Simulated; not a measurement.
# Te4Sc4, revPBE: a self-consistent calculation at fixed positions

Program: an electronic-structure code (development build), plane waves with its own PAW datasets. The cell matches entry 2018282 of the Crystallography Open Database, at 0.992 times its volume per atom.

## Input

Lengths are in Å, energies in eV and positions fractional. Keys for the starting density, mixing and convergence are left out.

```yaml
crystal:
  lattice:
    - [4.08577949, 0.0, 0.0]
    - [-2.04288975, 3.53838936, 0.0]
    - [0.0, 0.0, 13.56507912]
  atoms:
    - { symbol: Te, position: [0.3333, 0.6667, 0.25] }
    - { symbol: Te, position: [0.6666, 0.3333, 0.75] }
    - { symbol: Te, position: [0.0, 0.0, 0.0] }
    - { symbol: Te, position: [0.0, 0.0, 0.5] }
    - { symbol: Sc, position: [0.3333, 0.6667, 0.6183] }
    - { symbol: Sc, position: [0.6666, 0.3333, 0.1183] }
    - { symbol: Sc, position: [0.3333, 0.6667, 0.8817] }
    - { symbol: Sc, position: [0.6667, 0.3334, 0.3817] }
kpoints:
  mp_grid: { grid: [5, 5, 2], shift: [0.0, 0.0, 0.5] }
magnetization:
  spin_polarized: false
scf:
  occupations: { method: fermi_dirac }
hamiltonian:
  pseudopotentials: { kind: paw }
  xc: revpbe
basis:
  ecutwfc: 420
```

## Result

- Free energy: -36509.7025 eV per cell, -4563.7128 eV per atom (its zero depends on the PAW datasets)
- Energy extrapolated to zero smearing: -36509.6326 eV per cell
- Valence electrons: 108
- k-points at the start of the run: 25
- Spin: not polarised

Electrons near each atom are the smooth valence density's integral over a sphere (radii in Å: Te 1.40, Sc 1.40). The spheres may overlap, only waves up to 11 Å⁻¹ are summed, and the values aren't ionic charges.

| Atom | Electrons |
|---|---|
| Te 1 | 14.28 |
| Te 2 | 14.28 |
| Te 3 | 14.37 |
| Te 4 | 14.37 |
| Sc 5 | 9.58 |
| Sc 6 | 9.58 |
| Sc 7 | 9.58 |
| Sc 8 | 9.58 |

Long-wave Fourier components of the smooth valence density, as its integral over the cell times exp(-iG·r), in electrons:

| h k l | d, Å | Re | Im |
|---|---|---|---|
| 0 0 2 | 6.782 | 3.19 | 0.00 |
| 0 1 0 | 3.538 | -3.62 | 0.00 |
| 1 -1 0 | 3.538 | -3.63 | -0.01 |
| 1 0 0 | 3.538 | -3.63 | -0.01 |
| 0 1 1 | 3.424 | 1.72 | 0.00 |
| 0 1 -1 | 3.424 | -1.71 | 0.00 |
| 1 -1 1 | 3.424 | 1.71 | 0.00 |
| 1 -1 -1 | 3.424 | -1.71 | 0.00 |
| 1 0 1 | 3.424 | -1.72 | 0.00 |
| 1 0 -1 | 3.424 | 1.71 | 0.00 |
| 0 0 4 | 3.391 | 14.3 | 0.00 |
| 0 1 2 | 3.137 | 28.2 | 0.00 |
| 0 1 -2 | 3.137 | 28.2 | 0.00 |
| 1 -1 2 | 3.137 | 28.2 | 0.00 |

This state isn't known to be the ground state.
